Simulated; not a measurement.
# RhHo, PBE: a self-consistent calculation at fixed positions

Program: an electronic-structure code (development build), plane waves with its own PAW datasets. The cell matches entry 1523385 of the Crystallography Open Database, at 1.026 times its volume per atom.

## Input

Lengths are in Å, energies in eV and positions fractional. Keys for the starting density, mixing and convergence are left out.

```yaml
crystal:
  lattice:
    - [3.40638474, 0.0, 0.0]
    - [0.0, 3.40638474, 0.0]
    - [0.0, 0.0, 3.40638474]
  atoms:
    - { symbol: Rh, position: [0.5, 0.5, 0.5] }
    - { symbol: Ho, position: [0.0, 0.0, 0.0] }
kpoints:
  mp_grid: { grid: [5, 5, 5], shift: [0.0, 0.0, 0.0] }
magnetization:
  spin_polarized: true
scf:
  occupations: { method: fermi_dirac }
hamiltonian:
  pseudopotentials: { kind: paw }
  xc: pbe
basis:
  ecutwfc: 420
```

## Result

- Free energy: -17723.7154 eV per cell, -8861.8577 eV per atom (its zero depends on the PAW datasets)
- Energy extrapolated to zero smearing: -17723.6780 eV per cell
- Valence electrons: 38
- k-points at the start of the run: 63 (the crystal's symmetry wasn't imposed)
- Spin: collinear
- Total spin moment of the cell: about 3.9 μB

Electrons near each atom are the smooth valence density's integral over a sphere (radii in Å: Rh 1.40, Ho 1.40). The spheres may overlap, only waves up to 11 Å⁻¹ are summed, and the values aren't ionic charges. The spin moments are the program's own, from other spheres that don't overlap.

| Atom | Electrons | Spin moment, μB |
|---|---|---|
| Rh 1 | 16.21 | 0.05 |
| Ho 2 | 18.98 | 3.78 |

Long-wave Fourier components of the smooth valence density, as its integral over the cell times exp(-iG·r), in electrons:

| h k l | d, Å | Re | Im |
|---|---|---|---|
| 0 0 1 | 3.406 | 2.76 | 0.00 |
| 0 1 0 | 3.406 | 2.76 | 0.00 |
| 1 0 0 | 3.406 | 2.76 | 0.00 |
| 0 1 1 | 2.409 | 19.9 | 0.00 |
| 0 1 -1 | 2.409 | 19.9 | 0.00 |
| 1 0 1 | 2.409 | 19.9 | 0.00 |
| 1 0 -1 | 2.409 | 19.9 | 0.00 |
| 1 1 0 | 2.409 | 19.9 | 0.00 |
| 1 -1 0 | 2.409 | 19.9 | 0.00 |
| 1 1 1 | 1.967 | 2.70 | 0.00 |
| 1 1 -1 | 1.967 | 2.70 | 0.00 |
| 1 -1 1 | 1.967 | 2.70 | 0.00 |
| 1 -1 -1 | 1.967 | 2.70 | 0.00 |
| 0 0 2 | 1.703 | 12.4 | 0.00 |

This state isn't known to be the ground state. An open f shell has many self-consistent states, and a run often ends in a higher one.
